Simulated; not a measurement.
# Ho2Cu2Si2, a composed functional +U: a self-consistent calculation at fixed positions

Program: an electronic-structure code (development build), plane waves with its own PAW datasets. The cell is a known structure type with other elements put in, at an estimated volume. It was generated, and needn't be a real material.

## Input

Lengths are in Å, energies in eV and positions fractional. Keys for the starting density, mixing and convergence are left out.

```yaml
crystal:
  lattice:
    - [4.15695537, 0.0, 0.0]
    - [-2.07847718, 3.60003015, 0.0]
    - [0.0, 0.0, 7.94743594]
  atoms:
    - { symbol: Ho, position: [0.0, 0.0, 0.0] }
    - { symbol: Ho, position: [0.0, 0.0, 0.5] }
    - { symbol: Cu, position: [0.3333, 0.6667, 0.25] }
    - { symbol: Cu, position: [0.6666, 0.3333, 0.75] }
    - { symbol: Si, position: [0.3333, 0.6667, 0.75] }
    - { symbol: Si, position: [0.6666, 0.3333, 0.25] }
kpoints:
  mp_grid: { grid: [5, 5, 3], shift: [0.0, 0.0, 0.0] }
magnetization:
  spin_polarized: false
scf:
  occupations: { method: fermi_dirac }
hamiltonian:
  pseudopotentials: { kind: paw }
  xc:
    exchange: { pbe: { weight: 1.0, kappa: 0.826, mu: 0.1586 } }
    correlation: { pbe: { weight: 1.0, beta: 0.0878 } }
  hubbard:
    projectors: all-electron-ortho-atomic
    sites:
      - { species: Cu, l: d, u_eff: 4.71 }
      - { species: Ho, l: f, u_eff: 5.96 }
basis:
  ecutwfc: 420
```

## Result

- Free energy: -36893.3874 eV per cell, -6148.8979 eV per atom (its zero depends on the PAW datasets)
- Energy extrapolated to zero smearing: -36893.2642 eV per cell
- Valence electrons: 88
- k-points at the start of the run: 38 (the crystal's symmetry wasn't imposed)
- Spin: not polarised

Electrons near each atom are the smooth valence density's integral over a sphere (radii in Å: Ho 1.40, Cu 1.40, Si 1.40). The spheres may overlap, only waves up to 11 Å⁻¹ are summed, and the values aren't ionic charges.

| Atom | Electrons |
|---|---|
| Ho 1 | 18.85 |
| Ho 2 | 18.85 |
| Cu 3 | 18.75 |
| Cu 4 | 18.75 |
| Si 5 | 3.36 |
| Si 6 | 3.36 |

Eigenvalues of the Hubbard occupation matrices (for one spin):

- Ho 1 4f: 0.01 0.20 1.00 1.00 1.00 1.00 1.00
- Ho 2 4f: 0.01 0.20 1.00 1.00 1.00 1.00 1.00
- Cu 3 3d: 0.97 0.97 0.98 0.98 0.98
- Cu 4 3d: 0.97 0.97 0.98 0.98 0.98

Long-wave Fourier components of the smooth valence density, as its integral over the cell times exp(-iG·r), in electrons:

| h k l | d, Å | Re | Im |
|---|---|---|---|
| 0 0 2 | 3.974 | -4.68 | 0.00 |
| 0 1 0 | 3.600 | 12.7 | 0.00 |
| 1 0 0 | 3.600 | 12.7 | -0.01 |
| 1 -1 0 | 3.600 | 12.7 | -0.01 |
| 0 1 1 | 3.279 | 23.8 | 0.00 |
| 0 1 -1 | 3.279 | -23.9 | 0.00 |
| 1 0 1 | 3.279 | -23.9 | -0.01 |
| 1 0 -1 | 3.279 | 23.8 | 0.01 |
| 1 -1 1 | 3.279 | 23.9 | 0.01 |
| 1 -1 -1 | 3.279 | -23.8 | -0.01 |
| 0 1 2 | 2.668 | 39.1 | 0.00 |
| 0 1 -2 | 2.668 | 39.1 | 0.00 |
| 1 0 2 | 2.668 | 39.1 | 0.00 |
| 1 0 -2 | 2.668 | 39.2 | 0.00 |

This state isn't known to be the ground state.
